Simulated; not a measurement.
# PdRh, PBE: a self-consistent calculation at fixed positions

Program: an electronic-structure code (development build), plane waves with its own PAW datasets. The cell is a known structure type with other elements put in, then strained and with its atoms displaced. It was generated, and needn't be a real material.

## Input

Lengths are in Å, energies in eV and positions fractional. Keys for the starting density, mixing and convergence are left out.

```yaml
crystal:
  lattice:
    - [3.176088, 0.008235, 0.00373]
    - [0.008235, 3.177304, 0.006648]
    - [0.00373, 0.006648, 3.187655]
  atoms:
    - { symbol: Pd, position: [0.018852, 0.982692, 0.001536] }
    - { symbol: Rh, position: [0.482828, 0.521457, 0.502575] }
kpoints:
  mp_grid: { grid: [6, 6, 6], shift: [0.5, 0.5, 0.5] }
magnetization:
  spin_polarized: false
scf:
  occupations: { method: gaussian, width: 0.0325 }
  lower_state_search: "off"
hamiltonian:
  pseudopotentials: { kind: paw }
  xc: pbe
basis:
  ecutwfc: 420
```

## Result

- Free energy: -13375.0436 eV per cell, -6687.5218 eV per atom (its zero depends on the PAW datasets)
- Energy extrapolated to zero smearing: -13375.0415 eV per cell
- Valence electrons: 35
- k-points at the start of the run: 108
- Spin: not polarised

Electrons near each atom are the smooth valence density's integral over a sphere (radii in Å: Pd 1.40, Rh 1.40). The spheres may overlap, only waves up to 11 Å⁻¹ are summed, and the values aren't ionic charges.

| Atom | Electrons |
|---|---|
| Pd 1 | 17.26 |
| Rh 2 | 16.05 |

Long-wave Fourier components of the smooth valence density, as its integral over the cell times exp(-iG·r), in electrons:

| h k l | d, Å | Re | Im |
|---|---|---|---|
| 0 0 1 | 3.188 | 0.97 | 0.06 |
| 0 1 0 | 3.177 | 0.99 | 2.83 |
| 1 0 0 | 3.176 | 0.94 | -2.65 |
| 0 1 1 | 2.255 | 16.4 | -0.33 |
| 1 0 1 | 2.252 | 16.4 | -0.39 |
| 1 1 0 | 2.252 | 16.5 | -0.30 |
| 1 0 -1 | 2.247 | 16.4 | 0.03 |
| 0 1 -1 | 2.246 | 16.4 | 0.09 |
| 1 -1 0 | 2.240 | 16.0 | -0.06 |
| 1 1 1 | 1.843 | 0.64 | 0.13 |
| 1 1 -1 | 1.835 | 0.64 | 0.06 |
| 1 -1 -1 | 1.834 | 0.68 | -2.86 |
| 1 -1 1 | 1.832 | 0.60 | -2.79 |
| 0 0 2 | 1.594 | 9.32 | -0.24 |

This state isn't known to be the ground state.
